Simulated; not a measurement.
# C3Si4Nd2, PBE: a self-consistent calculation at fixed positions

Program: an electronic-structure code (development build), plane waves with its own PAW datasets. The cell is a crystal's, with a point defect. It was generated, and needn't be a real material.

## Input

Lengths are in Å, energies in eV and positions fractional. Keys for the starting density, mixing and convergence are left out.

```yaml
crystal:
  lattice:
    - [5.903161, 0.00879, -0.004164]
    - [0.00879, 5.898274, 0.008897]
    - [-0.002914, 0.006226, 4.115201]
  atoms:
    - { symbol: C, position: [0.158087, 0.681655, 0.485508] }
    - { symbol: C, position: [0.333915, 0.167806, 0.542772] }
    - { symbol: C, position: [0.809492, 0.344222, 0.494862] }
    - { symbol: Si, position: [0.367734, 0.840708, 0.513537] }
    - { symbol: Si, position: [0.147124, 0.368041, 0.511804] }
    - { symbol: Si, position: [0.66148, 0.125709, 0.543052] }
    - { symbol: Si, position: [0.851839, 0.638796, 0.551922] }
    - { symbol: Nd, position: [0.028749, 0.005809, 0.972405] }
    - { symbol: Nd, position: [0.507405, 0.495415, 0.025333] }
kpoints:
  mp_grid: { grid: [3, 3, 5], shift: [0.0, 0.5, 0.5] }
magnetization:
  spin_polarized: false
scf:
  occupations: { method: fermi_dirac }
  lower_state_search: "off"
hamiltonian:
  pseudopotentials: { kind: paw }
  xc: pbe
basis:
  ecutwfc: 420
```

## Result

- Free energy: -17950.9473 eV per cell, -1994.5497 eV per atom (its zero depends on the PAW datasets)
- Energy extrapolated to zero smearing: -17950.4038 eV per cell
- Valence electrons: 56
- k-points at the start of the run: 23
- Spin: not polarised

Electrons near each atom are the smooth valence density's integral over a sphere (radii in Å: C 1.06, Si 1.40, Nd 1.40). The spheres may overlap, only waves up to 11 Å⁻¹ are summed, and the values aren't ionic charges.

| Atom | Electrons |
|---|---|
| C 1 | 4.33 |
| C 2 | 4.15 |
| C 3 | 4.30 |
| Si 4 | 4.61 |
| Si 5 | 4.76 |
| Si 6 | 4.51 |
| Si 7 | 4.22 |
| Nd 8 | 11.61 |
| Nd 9 | 11.60 |

Long-wave Fourier components of the smooth valence density, as its integral over the cell times exp(-iG·r), in electrons:

| h k l | d, Å | Re | Im |
|---|---|---|---|
| 1 0 0 | 5.903 | 1.21 | -3.75 |
| 0 1 0 | 5.898 | -1.87 | -2.91 |
| 1 1 0 | 4.179 | 15.2 | -1.96 |
| 1 -1 0 | 4.166 | 10.4 | -4.86 |
| 0 0 1 | 4.115 | 0.81 | 2.17 |
| 0 1 1 | 3.380 | 2.08 | 4.41 |
| 1 0 -1 | 3.378 | -1.44 | -1.10 |
| 1 0 1 | 3.374 | -1.02 | 2.94 |
| 0 1 -1 | 3.370 | 0.76 | -1.70 |
| 2 0 0 | 2.952 | 7.12 | -1.26 |
| 0 2 0 | 2.949 | 8.19 | -1.80 |
| 1 1 1 | 2.934 | 13.5 | -2.56 |
| 1 -1 -1 | 2.932 | 16.7 | 0.51 |
| 1 1 -1 | 2.930 | 13.1 | -0.52 |

This state isn't known to be the ground state.
